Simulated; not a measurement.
# Hf2Au, a composed functional: a self-consistent calculation at fixed positions

Program: an electronic-structure code (development build), plane waves with its own PAW datasets. The cell is strained, with displaced atoms. It was generated, and needn't be a real material.

## Input

Lengths are in Å, energies in eV and positions fractional. Keys for the starting density, mixing and convergence are left out.

```yaml
crystal:
  lattice:
    - [0.029195, 3.191047, 0.01809]
    - [3.257774, 0.029195, -0.097807]
    - [1.81915, 1.57763, -5.74682]
  atoms:
    - { symbol: Hf, position: [0.287936, 0.352564, 0.293557] }
    - { symbol: Hf, position: [0.643703, 0.727221, 0.72628] }
    - { symbol: Au, position: [0.87822, 0.017153, 0.00458] }
kpoints:
  mp_grid: { grid: [4, 4, 2], shift: [0, 0, 0] }
magnetization:
  spin_polarized: false
scf:
  occupations: { method: fermi_dirac, width: 0.0374 }
hamiltonian:
  pseudopotentials: { kind: paw }
  xc: { preset: r2scan0, exx: 0.174 }
basis:
  ecutwfc: 500
```

## Result

The hybrid ran on the mesh above. Its free energy and density were then corrected to a 6×6×3 mesh, by adding the change that an r2SCAN run showed between the two meshes.

- Free energy: -44621.0842 eV per cell, -14873.6947 eV per atom (its zero depends on the PAW datasets)
- Valence electrons: 71
- k-points at the start of the run: 20
- Spin: not polarised

Electrons near each atom are the smooth valence density's integral over a sphere (radii in Å: Hf 1.40, Au 1.40). The spheres may overlap, only waves up to 11 Å⁻¹ are summed, and the values aren't ionic charges.

| Atom | Electrons |
|---|---|
| Hf 1 | 23.96 |
| Hf 2 | 24.07 |
| Au 3 | 18.37 |

Long-wave Fourier components of the smooth valence density, as its integral over the cell times exp(-iG·r), in electrons:

| h k l | d, Å | Re | Im |
|---|---|---|---|
| 0 0 1 | 5.699 | 6.76 | 0.13 |
| 0 1 1 | 3.179 | -16.0 | 7.45 |
| 1 0 0 | 3.082 | -6.44 | 5.07 |
| 0 1 0 | 3.079 | -1.14 | 2.10 |
| 1 0 1 | 3.063 | -18.5 | 3.88 |
| 0 0 2 | 2.849 | -19.1 | 3.16 |
| 0 1 2 | 2.549 | 30.6 | -9.83 |
| 1 0 -1 | 2.458 | 34.4 | 14.7 |
| 1 0 2 | 2.429 | 29.5 | 8.13 |
| 0 1 -1 | 2.400 | 37.3 | -6.08 |
| 1 1 1 | 2.299 | 31.3 | 2.72 |
| 1 -1 0 | 2.257 | 30.0 | 18.8 |
| 1 1 2 | 2.158 | 14.3 | 3.24 |
| 1 -1 -1 | 2.136 | 1.43 | 4.12 |

This state isn't known to be the ground state.
